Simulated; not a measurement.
# S6Ta2Ag2, r2SCANh: a self-consistent calculation at fixed positions

Program: an electronic-structure code (development build), plane waves with its own PAW datasets. The cell is a crystal's, with a point defect. It was generated, and needn't be a real material.

## Input

Lengths are in Å, energies in eV and positions fractional. Keys for the starting density, mixing and convergence are left out.

```yaml
crystal:
  lattice:
    - [3.46121, 0.032959, 0.006841]
    - [1.661959, -7.118055, -0.00174]
    - [-0.015704, -0.005688, -7.891534]
  atoms:
    - { symbol: S, position: [0.269115, 0.474264, 0.761428] }
    - { symbol: Ta, position: [0.728025, 0.527403, 0.242875] }
    - { symbol: Ta, position: [0.927326, 0.216481, 0.752053] }
    - { symbol: S, position: [0.109703, 0.787409, 0.252577] }
    - { symbol: Ag, position: [0.989554, 0.009639, 0.511057] }
    - { symbol: Ag, position: [0.001609, 0.993613, 0.984855] }
    - { symbol: S, position: [0.638514, 0.666444, 0.58232] }
    - { symbol: S, position: [0.343311, 0.339431, 0.072812] }
    - { symbol: S, position: [0.316154, 0.350468, 0.432335] }
    - { symbol: S, position: [0.674438, 0.649393, 0.912109] }
kpoints:
  mp_grid: { grid: [3, 2, 1], shift: [0, 0, 0] }
magnetization:
  spin_polarized: false
scf:
  occupations: { method: fermi_dirac }
hamiltonian:
  pseudopotentials: { kind: paw }
  xc: r2scanh
total_charge: -1
basis:
  ecutwfc: 500
```

## Result

The hybrid ran on the mesh above. Its free energy and density were then corrected to a 5×3×3 mesh, by adding the change that an r2SCAN run showed between the two meshes.

- Free energy: -40512.4229 eV per cell, -4051.2423 eV per atom (its zero depends on the PAW datasets)
- Valence electrons: 101
- k-points at the start of the run: 4
- Spin: not polarised

Electrons near each atom are the smooth valence density's integral over a sphere (radii in Å: S 1.32, Ta 1.40, Ag 1.40). The spheres may overlap, only waves up to 11 Å⁻¹ are summed, and the values aren't ionic charges.

| Atom | Electrons |
|---|---|
| S 1 | 5.49 |
| Ta 2 | 11.05 |
| Ta 3 | 11.27 |
| S 4 | 5.50 |
| Ag 5 | 18.15 |
| Ag 6 | 18.15 |
| S 7 | 5.23 |
| S 8 | 5.40 |
| S 9 | 5.36 |
| S 10 | 5.32 |

Long-wave Fourier components of the smooth valence density, as its integral over the cell times exp(-iG·r), in electrons:

| h k l | d, Å | Re | Im |
|---|---|---|---|
| 0 0 1 | 7.891 | 0.73 | 3.83 |
| 0 1 0 | 7.134 | 10.9 | -5.03 |
| 0 1 1 | 5.296 | 8.82 | 9.90 |
| 0 1 -1 | 5.288 | -10.4 | -7.79 |
| 0 0 2 | 3.946 | 13.3 | 0.78 |
| 0 2 0 | 3.567 | 23.0 | -3.74 |
| 0 1 2 | 3.455 | 31.3 | 3.10 |
| 0 1 -2 | 3.451 | 31.3 | 1.83 |
| 1 0 0 | 3.378 | 28.5 | 5.91 |
| 1 1 0 | 3.349 | 28.5 | -7.78 |
| 0 2 1 | 3.252 | 6.66 | -3.40 |
| 0 2 -1 | 3.248 | -5.24 | 7.88 |
| 1 0 -1 | 3.110 | -0.01 | -6.66 |
| 1 0 1 | 3.101 | 0.17 | 6.02 |

This state isn't known to be the ground state.
